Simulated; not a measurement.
# Bi4FeS7Mn2Sb4O12, r2SCAN: a self-consistent calculation at fixed positions

Program: an electronic-structure code (development build), plane waves with its own PAW datasets. The cell is a stack of two films. It was generated, and needn't be a real material.

## Input

Lengths are in Å, energies in eV and positions fractional. Keys for the starting density, mixing and convergence are left out.

```yaml
crystal:
  lattice:
    - [6.781179, 0.012428, 0.001099]
    - [-1.553257, -4.276659, 0.004039]
    - [0.002866, -0.017745, 17.684495]
  atoms:
    - { symbol: Bi, position: [0.846973, 0.130706, 0.166537] }
    - { symbol: Bi, position: [0.29904, 0.825566, 0.085087] }
    - { symbol: Bi, position: [0.358056, 0.379991, 0.314329] }
    - { symbol: Bi, position: [0.202954, 0.756895, 0.499655] }
    - { symbol: Fe, position: [0.820005, 0.092253, 0.4085] }
    - { symbol: S, position: [0.64423, 0.01972, 0.285503] }
    - { symbol: S, position: [0.959261, 0.151859, 0.516833] }
    - { symbol: S, position: [0.032937, 0.197782, 0.045132] }
    - { symbol: S, position: [0.099348, 0.743875, 0.195968] }
    - { symbol: S, position: [0.50864, 0.452856, 0.430719] }
    - { symbol: S, position: [0.074445, 0.733432, 0.374841] }
    - { symbol: S, position: [0.580697, 0.473518, 0.124258] }
    - { symbol: Mn, position: [0.382523, 0.773026, 0.702895] }
    - { symbol: Mn, position: [0.867513, 0.455232, 0.921694] }
    - { symbol: Sb, position: [0.824101, 0.468864, 0.667715] }
    - { symbol: Sb, position: [0.27296, 0.185703, 0.878587] }
    - { symbol: Sb, position: [0.012226, 0.039077, 0.74556] }
    - { symbol: Sb, position: [0.439387, 0.769906, 0.95037] }
    - { symbol: O, position: [0.703527, 0.738091, 0.719771] }
    - { symbol: O, position: [0.197742, 0.470365, 0.932787] }
    - { symbol: O, position: [0.508678, 0.140218, 0.656172] }
    - { symbol: O, position: [0.002473, 0.924204, 0.860646] }
    - { symbol: O, position: [0.365299, 0.563658, 0.579298] }
    - { symbol: O, position: [0.820413, 0.275728, 0.793474] }
    - { symbol: O, position: [0.247736, 0.331673, 0.762457] }
    - { symbol: O, position: [0.741093, 0.058021, 0.970925] }
    - { symbol: O, position: [0.086723, 0.787809, 0.694947] }
    - { symbol: O, position: [0.553015, 0.503259, 0.901681] }
    - { symbol: O, position: [0.954579, 0.181634, 0.630194] }
    - { symbol: O, position: [0.409673, 0.943161, 0.841164] }
kpoints:
  mp_grid: { grid: [3, 4, 1], shift: [0.0, 0.0, 0.0] }
magnetization:
  spin_polarized: false
scf:
  occupations: { method: fermi_dirac }
  lower_state_search: "off"
hamiltonian:
  pseudopotentials: { kind: paw }
  xc: r2scan
total_charge: 1
basis:
  ecutwfc: 500
```

## Result

- Free energy: -101076.8170 eV per cell, -3369.2272 eV per atom (its zero depends on the PAW datasets)
- Energy extrapolated to zero smearing: -101076.4595 eV per cell
- Valence electrons: 279
- k-points at the start of the run: 7
- Spin: not polarised

Electrons near each atom are the smooth valence density's integral over a sphere (radii in Å: Bi 1.40, Fe 1.40, S 1.32, Mn 1.40, Sb 1.40, O 0.95). The spheres may overlap, only waves up to 11 Å⁻¹ are summed, and the values aren't ionic charges.

| Atom | Electrons |
|---|---|
| Bi 1 | 12.76 |
| Bi 2 | 12.88 |
| Bi 3 | 12.72 |
| Bi 4 | 12.76 |
| Fe 5 | 15.30 |
| S 6 | 5.34 |
| S 7 | 5.41 |
| S 8 | 5.32 |
| S 9 | 5.39 |
| S 10 | 5.34 |
| S 11 | 5.30 |
| S 12 | 5.16 |
| Mn 13 | 14.48 |
| Mn 14 | 14.09 |
| Sb 15 | 13.63 |
| Sb 16 | 14.56 |
| Sb 17 | 14.87 |
| Sb 18 | 14.28 |
| O 19 | 5.72 |
| O 20 | 6.07 |
| O 21 | 5.58 |
| O 22 | 5.82 |
| O 23 | 5.45 |
| O 24 | 5.55 |
| O 25 | 5.93 |
| O 26 | 5.63 |
| O 27 | 6.10 |
| O 28 | 5.84 |
| O 29 | 5.73 |
| O 30 | 5.83 |

Long-wave Fourier components of the smooth valence density, as its integral over the cell times exp(-iG·r), in electrons:

| h k l | d, Å | Re | Im |
|---|---|---|---|
| 0 0 1 | 17.684 | 16.5 | 49.8 |
| 0 0 2 | 8.842 | -10.7 | 17.0 |
| 1 0 0 | 6.370 | 13.4 | -15.8 |
| 1 0 1 | 5.995 | -1.38 | 2.72 |
| 1 0 -1 | 5.991 | -18.2 | -13.1 |
| 0 0 3 | 5.895 | 15.6 | -7.35 |
| 1 0 2 | 5.171 | -0.35 | -13.5 |
| 1 0 -2 | 5.166 | -9.26 | -0.87 |
| 0 0 4 | 4.421 | -20.0 | 52.3 |
| 1 0 3 | 4.329 | -12.8 | -5.19 |
| 1 0 -3 | 4.324 | -21.7 | 24.8 |
| 1 -1 0 | 4.296 | -19.1 | 28.9 |
| 0 1 0 | 4.274 | 13.0 | -3.79 |
| 1 -1 -1 | 4.176 | -15.2 | -1.15 |

This state isn't known to be the ground state.
